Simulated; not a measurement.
# O3H2, PBEsol: a self-consistent calculation at fixed positions

Program: an electronic-structure code (development build), plane waves with its own PAW datasets. The system is an isolated atom, molecule or cluster in a periodic box.

## Input

Lengths are in Å, energies in eV and positions fractional. Keys for the starting density, mixing and convergence are left out.

```yaml
crystal:
  lattice:
    - [10.83944, 0.0, 0.0]
    - [0.0, 10.83944, 0.0]
    - [0.0, 0.0, 10.83944]
  atoms:
    - { symbol: O, position: [0.5, 0.5, 0.5] }
    - { symbol: O, position: [0.5, 0.5, 0.612883176] }
    - { symbol: H, position: [0.5, 0.581185008, 0.650708009] }
    - { symbol: O, position: [0.5, 0.5, 0.387116824] }
    - { symbol: H, position: [0.5, 0.581185008, 0.349291991] }
kpoints:
  mp_grid: { grid: [1, 1, 1], shift: [0.0, 0.0, 0.0] }
magnetization:
  spin_polarized: false
scf:
  occupations: { method: fermi_dirac }
  lower_state_search: "off"
hamiltonian:
  pseudopotentials: { kind: paw }
  xc: pbesol
basis:
  ecutwfc: 420
```

## Result

- Free energy: -1700.6788 eV per cell, -340.1358 eV per atom (its zero depends on the PAW datasets)
- Energy extrapolated to zero smearing: -1700.6609 eV per cell
- Valence electrons: 20
- k-points at the start of the run: 1
- Spin: not polarised

Electrons near each atom are the smooth valence density's integral over a sphere (radii in Å: O 0.95, H 0.66). The spheres may overlap, only waves up to 11 Å⁻¹ are summed, and the values aren't ionic charges.

| Atom | Electrons |
|---|---|
| O 1 | 6.68 |
| O 2 | 6.22 |
| H 3 | 1.05 |
| O 4 | 6.22 |
| H 5 | 1.05 |

Long-wave Fourier components of the smooth valence density, as its integral over the cell times exp(-iG·r), in electrons:

| h k l | d, Å | Re | Im |
|---|---|---|---|
| 0 0 1 | 10.839 | -15.9 | 0.00 |
| 0 1 0 | 10.839 | -19.3 | 0.64 |
| 1 0 0 | 10.839 | -19.4 | 0.00 |
| 0 1 1 | 7.665 | 15.3 | -0.36 |
| 0 1 -1 | 7.665 | 15.3 | -0.36 |
| 1 0 1 | 7.665 | 15.4 | 0.00 |
| 1 0 -1 | 7.665 | 15.4 | 0.00 |
| 1 1 0 | 7.665 | 18.7 | -0.62 |
| 1 -1 0 | 7.665 | 18.7 | 0.62 |
| 1 1 1 | 6.258 | -14.9 | 0.35 |
| 1 1 -1 | 6.258 | -14.9 | 0.35 |
| 1 -1 1 | 6.258 | -14.9 | -0.35 |
| 1 -1 -1 | 6.258 | -14.9 | -0.35 |
| 0 0 2 | 5.420 | 6.52 | 0.00 |

This state isn't known to be the ground state.
